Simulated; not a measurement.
# Cd2C2O6Ir, r2SCAN: a self-consistent calculation at fixed positions

Program: an electronic-structure code (development build), plane waves with its own PAW datasets. The cell is a crystal's, with a point defect. It was generated, and needn't be a real material.

## Input

Lengths are in Å, energies in eV and positions fractional. Keys for the starting density, mixing and convergence are left out.

```yaml
crystal:
  lattice:
    - [2.657918, 4.408607, 0.066098]
    - [-2.42095, 4.271794, 0.110327]
    - [-0.127814, -2.781022, 5.558776]
  atoms:
    - { symbol: Cd, position: [0.008919, 0.958458, 0.990073] }
    - { symbol: Cd, position: [0.494875, 0.506951, 0.501311] }
    - { symbol: C, position: [0.274307, 0.226416, 0.762283] }
    - { symbol: C, position: [0.760957, 0.735856, 0.245948] }
    - { symbol: O, position: [0.497243, 0.025132, 0.763844] }
    - { symbol: O, position: [0.219631, 0.544586, 0.741689] }
    - { symbol: O, position: [0.965119, 0.25507, 0.74851] }
    - { symbol: O, position: [0.494094, 0.007935, 0.245605] }
    - { symbol: O, position: [0.755867, 0.490639, 0.256601] }
    - { symbol: O, position: [0.987187, 0.763611, 0.247768] }
    - { symbol: Ir, position: [0.597386, 0.720761, 0.927616], spin: 1.0 }
kpoints:
  mp_grid: { grid: [4, 4, 3], shift: [0.0, 0.0, 0.0] }
magnetization:
  spin_polarized: true
scf:
  occupations: { method: fermi_dirac }
hamiltonian:
  pseudopotentials: { kind: paw }
  xc: r2scan
total_charge: -1
basis:
  ecutwfc: 500
```

## Result

- Free energy: -32373.2992 eV per cell, -2943.0272 eV per atom (its zero depends on the PAW datasets)
- Energy extrapolated to zero smearing: -32373.2681 eV per cell
- Valence electrons: 102
- k-points at the start of the run: 26
- Spin: collinear, with every site's spin moment under 0.01 μB

Electrons near each atom are the smooth valence density's integral over a sphere (radii in Å: Cd 1.40, C 1.06, O 0.95, Ir 1.40). The spheres may overlap, only waves up to 11 Å⁻¹ are summed, and the values aren't ionic charges.

| Atom | Electrons |
|---|---|
| Cd 1 | 18.89 |
| Cd 2 | 18.93 |
| C 3 | 5.85 |
| C 4 | 6.61 |
| O 5 | 6.46 |
| O 6 | 5.82 |
| O 7 | 5.77 |
| O 8 | 5.95 |
| O 9 | 6.07 |
| O 10 | 6.14 |
| Ir 11 | 17.16 |

Long-wave Fourier components of the smooth valence density, as its integral over the cell times exp(-iG·r), in electrons:

| h k l | d, Å | Re | Im |
|---|---|---|---|
| 0 0 1 | 5.613 | 13.4 | 7.55 |
| 1 0 0 | 4.340 | -9.72 | 7.49 |
| 0 1 0 | 4.182 | -2.43 | 17.6 |
| 1 1 -1 | 4.155 | -10.3 | -7.13 |
| 1 0 -1 | 3.952 | 9.93 | 9.39 |
| 1 1 0 | 3.919 | 11.9 | -7.52 |
| 0 1 -1 | 3.758 | 20.7 | 14.0 |
| 1 0 1 | 3.077 | 29.1 | 2.18 |
| 0 1 1 | 3.056 | 33.5 | 11.8 |
| 1 1 -2 | 2.959 | 27.4 | -1.09 |
| 0 0 2 | 2.807 | 2.16 | 9.21 |
| 1 1 1 | 2.714 | -1.60 | -4.19 |
| 1 0 -2 | 2.688 | -1.11 | 5.74 |
| 0 1 -2 | 2.600 | 4.71 | 7.78 |

This state isn't known to be the ground state.
